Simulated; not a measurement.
# Nb2P2S2, HSE06: a self-consistent calculation at fixed positions

Program: an electronic-structure code (development build), plane waves with its own PAW datasets. The cell is strained, with displaced atoms. It was generated, and needn't be a real material.

## Input

Lengths are in Å, energies in eV and positions fractional. Keys for the starting density, mixing and convergence are left out.

```yaml
crystal:
  lattice:
    - [-0.037386, 0.027658, 4.562455]
    - [3.471571, -0.019458, -0.027203]
    - [1.72086, 5.828428, -2.260059]
  atoms:
    - { symbol: Nb, position: [0.663351, 0.809525, 0.262199], spin: 1.0 }
    - { symbol: Nb, position: [0.419015, 0.131215, 0.757549], spin: 1.0 }
    - { symbol: P, position: [0.248937, 0.483612, 0.99576], spin: 0.0 }
    - { symbol: P, position: [0.723661, 0.558355, 0.944525], spin: 0.0 }
    - { symbol: S, position: [0.241694, 0.792364, 0.429764], spin: 0.0 }
    - { symbol: S, position: [0.79722, 0.139194, 0.537818], spin: 0.0 }
kpoints:
  mp_grid: { grid: [3, 3, 2], shift: [0, 0, 0] }
magnetization:
  spin_polarized: true
scf:
  occupations: { method: fermi_dirac }
hamiltonian:
  pseudopotentials: { kind: paw }
  xc: hse06
basis:
  ecutwfc: 420
```

## Result

The hybrid ran on the mesh above. Its free energy and density were then corrected to a 4×5×3 mesh, by adding the change that a PBE run showed between the two meshes.

- Free energy: -12429.5231 eV per cell, -2071.5872 eV per atom (its zero depends on the PAW datasets)
- Valence electrons: 48
- k-points at the start of the run: 10
- Spin: collinear, with every site's spin moment under 0.01 μB

Electrons near each atom are the smooth valence density's integral over a sphere (radii in Å: Nb 1.40, P 1.39, S 1.32). The spheres may overlap, only waves up to 11 Å⁻¹ are summed, and the values aren't ionic charges.

| Atom | Electrons |
|---|---|
| Nb 1 | 11.62 |
| Nb 2 | 11.80 |
| P 3 | 4.92 |
| P 4 | 5.37 |
| S 5 | 5.59 |
| S 6 | 5.69 |

Long-wave Fourier components of the smooth valence density, as its integral over the cell times exp(-iG·r), in electrons:

| h k l | d, Å | Re | Im |
|---|---|---|---|
| 0 0 1 | 5.851 | -1.94 | 0.52 |
| 1 0 0 | 4.268 | -11.9 | 3.16 |
| 1 0 -1 | 4.233 | -10.5 | 2.15 |
| 0 1 0 | 3.338 | 6.46 | 2.66 |
| 0 1 1 | 3.318 | 7.39 | 1.12 |
| 1 0 1 | 2.982 | 5.40 | -3.19 |
| 1 0 -2 | 2.947 | 8.09 | -0.64 |
| 0 0 2 | 2.926 | -6.17 | 3.73 |
| 1 -1 -1 | 2.784 | -6.80 | 2.71 |
| 1 1 0 | 2.741 | -7.97 | 1.24 |
| 0 1 -1 | 2.608 | -14.4 | -2.04 |
| 0 1 2 | 2.579 | -9.00 | -1.17 |
| 1 -1 0 | 2.530 | -0.06 | 0.19 |
| 1 -1 -2 | 2.498 | -4.84 | 2.44 |

This state isn't known to be the ground state.
